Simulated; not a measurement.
# Ba2CoO6W, r2SCAN +U: a self-consistent calculation at fixed positions

Program: an electronic-structure code (development build), plane waves with its own PAW datasets. The cell matches entry 1534374 of the Crystallography Open Database, at 0.989 times its volume per atom.

## Input

Lengths are in Å, energies in eV and positions fractional. Keys for the starting density, mixing and convergence are left out.

```yaml
crystal:
  lattice:
    - [0.0, 4.03613123, 4.03613123]
    - [4.03613123, 0.0, 4.03613123]
    - [4.03613123, 4.03613123, 0.0]
  atoms:
    - { symbol: Ba, position: [0.25, 0.25, 0.25] }
    - { symbol: Ba, position: [0.75, 0.75, 0.75] }
    - { symbol: Co, position: [0.0, 0.0, 0.0] }
    - { symbol: O, position: [0.738, 0.262, 0.262] }
    - { symbol: O, position: [0.262, 0.738, 0.262] }
    - { symbol: O, position: [0.262, 0.738, 0.738] }
    - { symbol: O, position: [0.738, 0.262, 0.738] }
    - { symbol: O, position: [0.262, 0.262, 0.738] }
    - { symbol: O, position: [0.738, 0.738, 0.262] }
    - { symbol: W, position: [0.5, 0.5, 0.5] }
kpoints:
  mp_grid: { grid: [4, 4, 4], shift: [0.0, 0.0, 0.0] }
magnetization:
  spin_polarized: true
scf:
  occupations: { method: fermi_dirac }
hamiltonian:
  pseudopotentials: { kind: paw }
  xc: r2scan
  hubbard: { projectors: atomic, sites: [{ species: Co, l: d, u_eff: 6.85 }] }
basis:
  ecutwfc: 500
```

## Result

- Free energy: -30878.5840 eV per cell, -3087.8584 eV per atom (its zero depends on the PAW datasets)
- Energy extrapolated to zero smearing: -30878.5840 eV per cell
- Valence electrons: 87
- k-points at the start of the run: 36 (the crystal's symmetry wasn't imposed)
- Spin: collinear
- Total spin moment of the cell: about 3.0 μB

Electrons near each atom are the smooth valence density's integral over a sphere (radii in Å: Ba 1.40, Co 1.39, O 0.95, W 1.40). The spheres may overlap, only waves up to 11 Å⁻¹ are summed, and the values aren't ionic charges. The spin moments are the program's own, from other spheres that don't overlap.

| Atom | Electrons | Spin moment, μB |
|---|---|---|
| Ba 1 | 7.38 | 0.00 |
| Ba 2 | 7.38 | 0.00 |
| Co 3 | 16.27 | 2.71 |
| O 4 | 5.80 | 0.02 |
| O 5 | 5.80 | 0.02 |
| O 6 | 5.80 | 0.02 |
| O 7 | 5.80 | 0.02 |
| O 8 | 5.80 | 0.02 |
| O 9 | 5.80 | 0.02 |
| W 10 | 13.49 | 0.01 |

Eigenvalues of the Hubbard occupation matrices (spin up; spin down):

- Co 3 3d: 1.00 1.00 1.00 1.00 1.00; 0.04 0.13 0.13 0.99 0.99

Long-wave Fourier components of the smooth valence density, as its integral over the cell times exp(-iG·r), in electrons:

| h k l | d, Å | Re | Im |
|---|---|---|---|
| 0 0 1 | 4.660 | 1.97 | 0.00 |
| 0 1 0 | 4.660 | 1.97 | 0.00 |
| 1 0 0 | 4.660 | 1.99 | 0.00 |
| 1 1 1 | 4.660 | 1.97 | 0.00 |
| 0 1 1 | 4.036 | 23.1 | 0.00 |
| 1 0 1 | 4.036 | 23.1 | 0.00 |
| 1 1 0 | 4.036 | 23.1 | 0.00 |
| 0 1 -1 | 2.854 | 16.4 | 0.00 |
| 1 0 -1 | 2.854 | 16.4 | 0.00 |
| 1 1 2 | 2.854 | 16.4 | 0.00 |
| 1 2 1 | 2.854 | 16.4 | 0.00 |
| 1 -1 0 | 2.854 | 16.4 | 0.00 |
| 2 1 1 | 2.854 | 16.4 | 0.00 |
| 0 1 2 | 2.434 | 6.19 | 0.00 |

This state isn't known to be the ground state.
